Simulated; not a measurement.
# Rb2F6V2, r2SCAN: a self-consistent calculation at fixed positions

Program: an electronic-structure code (development build), plane waves with its own PAW datasets. The cell matches entry 4344528 of the Crystallography Open Database, at 1.037 times its volume per atom.

## Input

Lengths are in Å, energies in eV and positions fractional. Keys for the starting density, mixing and convergence are left out.

```yaml
crystal:
  lattice:
    - [4.2331032, 0.0, 4.2331032]
    - [0.0, 4.2331032, 0.0]
    - [4.2331032, 0.0, -4.2331032]
  atoms:
    - { symbol: Rb, position: [0.0, 0.0, 0.0], spin: 0.0 }
    - { symbol: Rb, position: [0.5, 0.0, 0.5], spin: 0.0 }
    - { symbol: F, position: [0.25, 0.5, 0.25], spin: 0.0 }
    - { symbol: F, position: [0.75, 0.5, 0.75], spin: 0.0 }
    - { symbol: F, position: [0.25, 0.5, 0.75], spin: 0.0 }
    - { symbol: F, position: [0.75, 0.5, 0.25], spin: 0.0 }
    - { symbol: F, position: [0.0, 0.0, 0.5], spin: 0.0 }
    - { symbol: F, position: [0.5, 0.0, 0.0], spin: 0.0 }
    - { symbol: V, position: [0.0, 0.5, 0.5], spin: 2.0 }
    - { symbol: V, position: [0.5, 0.5, 0.0], spin: -2.0 }
kpoints:
  mp_grid: { grid: [3, 4, 3], shift: [0.5, 0.5, 0.5] }
magnetization:
  spin_polarized: true
scf:
  occupations: { method: fermi_dirac }
hamiltonian:
  pseudopotentials: { kind: paw }
  xc: r2scan
basis:
  ecutwfc: 500
```

## Result

- Free energy: -17262.1393 eV per cell, -1726.2139 eV per atom (its zero depends on the PAW datasets)
- Energy extrapolated to zero smearing: -17262.1393 eV per cell
- Valence electrons: 86
- k-points at the start of the run: 6
- Spin: collinear
- Total spin moment of the cell: about 0.0 μB

Electrons near each atom are the smooth valence density's integral over a sphere (radii in Å: Rb 1.40, F 0.96, V 1.40). The spheres may overlap, only waves up to 11 Å⁻¹ are summed, and the values aren't ionic charges. The spin moments are the program's own, from other spheres that don't overlap.

| Atom | Electrons | Spin moment, μB |
|---|---|---|
| Rb 1 | 7.47 | 0.00 |
| Rb 2 | 7.47 | 0.00 |
| F 3 | 6.75 | 0.00 |
| F 4 | 6.75 | 0.00 |
| F 5 | 6.75 | 0.00 |
| F 6 | 6.75 | 0.00 |
| F 7 | 6.75 | 0.03 |
| F 8 | 6.75 | -0.03 |
| V 9 | 12.09 | 2.30 |
| V 10 | 12.09 | -2.30 |

Long-wave Fourier components of the smooth valence density, as its integral over the cell times exp(-iG·r), in electrons:

| h k l | d, Å | Re | Im |
|---|---|---|---|
| 0 1 0 | 4.233 | -21.0 | 0.00 |
| 1 0 1 | 4.233 | -21.0 | 0.00 |
| 1 0 -1 | 4.233 | -21.0 | 0.00 |
| 0 0 2 | 2.993 | 14.0 | 0.00 |
| 1 1 1 | 2.993 | 14.0 | 0.00 |
| 1 1 -1 | 2.993 | 14.0 | 0.00 |
| 1 -1 1 | 2.993 | 14.0 | 0.00 |
| 1 -1 -1 | 2.993 | 14.0 | 0.00 |
| 2 0 0 | 2.993 | 14.0 | 0.00 |
| 0 1 2 | 2.444 | 20.7 | 0.00 |
| 0 1 -2 | 2.444 | 20.7 | 0.00 |
| 2 1 0 | 2.444 | 20.7 | 0.00 |
| 2 -1 0 | 2.444 | 20.7 | 0.00 |
| 0 2 0 | 2.117 | 42.3 | 0.00 |

This state isn't known to be the ground state.
